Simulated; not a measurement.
# Eu2, a composed functional: a self-consistent calculation at fixed positions

Program: an electronic-structure code (development build), plane waves with its own PAW datasets. The cell is a known structure type with other elements put in, at an estimated volume. It was generated, and needn't be a real material.

## Input

Lengths are in Å, energies in eV and positions fractional. Keys for the starting density, mixing and convergence are left out.

```yaml
crystal:
  lattice:
    - [0.0, 3.56611281, 3.56611281]
    - [3.56611281, 0.0, 3.56611281]
    - [3.56611281, 3.56611281, 0.0]
  atoms:
    - { symbol: Eu, position: [0.0, 0.0, 0.0], spin: 7.0 }
    - { symbol: Eu, position: [0.25, 0.25, 0.25], spin: 7.0 }
kpoints:
  mp_grid: { grid: [3, 3, 3], shift: [0, 0, 0] }
magnetization:
  spin_polarized: true
scf:
  occupations: { method: fermi_dirac }
hamiltonian:
  pseudopotentials: { kind: paw }
  xc: { preset: r2scan0, exx: 0.307 }
basis:
  ecutwfc: 500
```

## Result

The hybrid ran on the mesh above. Its free energy and density were then corrected to a 5×5×5 mesh, by adding the change that an r2SCAN run showed between the two meshes.

- Free energy: -17552.2069 eV per cell, -8776.1035 eV per atom (its zero depends on the PAW datasets)
- Valence electrons: 34
- k-points at the start of the run: 4
- Spin: collinear
- Total spin moment of the cell: about 15.9 μB

Electrons near each atom are the smooth valence density's integral over a sphere (radii in Å: Eu 1.40). The spheres may overlap, only waves up to 11 Å⁻¹ are summed, and the values aren't ionic charges. The spin moments are the program's own, from other spheres that don't overlap.

| Atom | Electrons | Spin moment, μB |
|---|---|---|
| Eu 1 | 14.98 | 7.30 |
| Eu 2 | 14.98 | 7.30 |

Long-wave Fourier components of the smooth valence density, as its integral over the cell times exp(-iG·r), in electrons:

| h k l | d, Å | Re | Im |
|---|---|---|---|
| 0 0 1 | 4.118 | 12.0 | -12.0 |
| 0 1 0 | 4.118 | 12.0 | -12.0 |
| 1 0 0 | 4.118 | 12.0 | -12.0 |
| 1 1 1 | 4.118 | 12.0 | 12.0 |
| 0 1 -1 | 2.522 | 16.7 | 0.00 |
| 1 0 -1 | 2.522 | 16.7 | 0.00 |
| 1 1 2 | 2.522 | 16.7 | 0.00 |
| 1 2 1 | 2.522 | 16.7 | 0.00 |
| 1 -1 0 | 2.522 | 16.7 | 0.00 |
| 2 1 1 | 2.522 | 16.7 | 0.00 |
| 0 1 2 | 2.150 | 6.81 | 6.81 |
| 0 2 1 | 2.150 | 6.81 | 6.81 |
| 1 0 2 | 2.150 | 6.81 | 6.81 |
| 1 1 -1 | 2.150 | 6.81 | -6.81 |

A later search on this cell and these settings reached a state 71 meV per atom lower, so the state above isn't the ground state.
